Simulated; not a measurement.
# ThCl6Cs2, PBE: a self-consistent calculation at fixed positions

Program: an electronic-structure code (development build), plane waves with its own PAW datasets. The cell matches entry 2310668 of the Crystallography Open Database, at 1.019 times its volume per atom.

## Input

Lengths are in Å, energies in eV and positions fractional. Keys for the starting density, mixing and convergence are left out.

```yaml
crystal:
  lattice:
    - [7.660822, 0.0, 0.0]
    - [-3.830411, 6.634469, 0.0]
    - [0.0, 0.0, 6.07513]
  atoms:
    - { symbol: Th, position: [0.0, 0.0, 0.0] }
    - { symbol: Cl, position: [0.178, 0.822, 0.256] }
    - { symbol: Cl, position: [0.178, 0.356, 0.256] }
    - { symbol: Cl, position: [0.644, 0.822, 0.256] }
    - { symbol: Cl, position: [0.822, 0.178, 0.744] }
    - { symbol: Cl, position: [0.356, 0.178, 0.744] }
    - { symbol: Cl, position: [0.822, 0.644, 0.744] }
    - { symbol: Cs, position: [0.3333, 0.6667, 0.75] }
    - { symbol: Cs, position: [0.6667, 0.3333, 0.25] }
kpoints:
  mp_grid: { grid: [3, 3, 3], shift: [0.0, 0.0, 0.0] }
magnetization:
  spin_polarized: false
scf:
  occupations: { method: fermi_dirac }
  lower_state_search: "off"
hamiltonian:
  pseudopotentials: { kind: paw }
  xc: pbe
basis:
  ecutwfc: 420
```

## Result

- Free energy: -31071.2447 eV per cell, -3452.3605 eV per atom (its zero depends on the PAW datasets)
- Energy extrapolated to zero smearing: -31071.2447 eV per cell
- Valence electrons: 72
- k-points at the start of the run: 10
- Spin: not polarised

Electrons near each atom are the smooth valence density's integral over a sphere (radii in Å: Th 1.40, Cl 1.28, Cs 1.40). The spheres may overlap, only waves up to 11 Å⁻¹ are summed, and the values aren't ionic charges.

| Atom | Electrons |
|---|---|
| Th 1 | 8.36 |
| Cl 2 | 6.20 |
| Cl 3 | 6.20 |
| Cl 4 | 6.20 |
| Cl 5 | 6.20 |
| Cl 6 | 6.20 |
| Cl 7 | 6.20 |
| Cs 8 | 6.68 |
| Cs 9 | 6.68 |

Long-wave Fourier components of the smooth valence density, as its integral over the cell times exp(-iG·r), in electrons:

| h k l | d, Å | Re | Im |
|---|---|---|---|
| 0 1 0 | 6.635 | 5.26 | 0.00 |
| 1 0 0 | 6.635 | 5.26 | 0.00 |
| 1 -1 0 | 6.635 | 5.25 | 0.00 |
| 0 0 1 | 6.075 | 7.19 | 0.00 |
| 0 1 1 | 4.481 | 7.99 | 0.00 |
| 0 1 -1 | 4.481 | 5.06 | 0.00 |
| 1 0 1 | 4.481 | 5.06 | 0.00 |
| 1 0 -1 | 4.481 | 7.99 | 0.00 |
| 1 -1 1 | 4.481 | 8.00 | 0.00 |
| 1 -1 -1 | 4.481 | 5.05 | 0.00 |
| 1 1 0 | 3.830 | 5.48 | 0.00 |
| 1 -2 0 | 3.830 | 5.48 | 0.00 |
| 2 -1 0 | 3.830 | 5.48 | 0.00 |
| 0 2 0 | 3.317 | -11.0 | 0.00 |

This state isn't known to be the ground state.
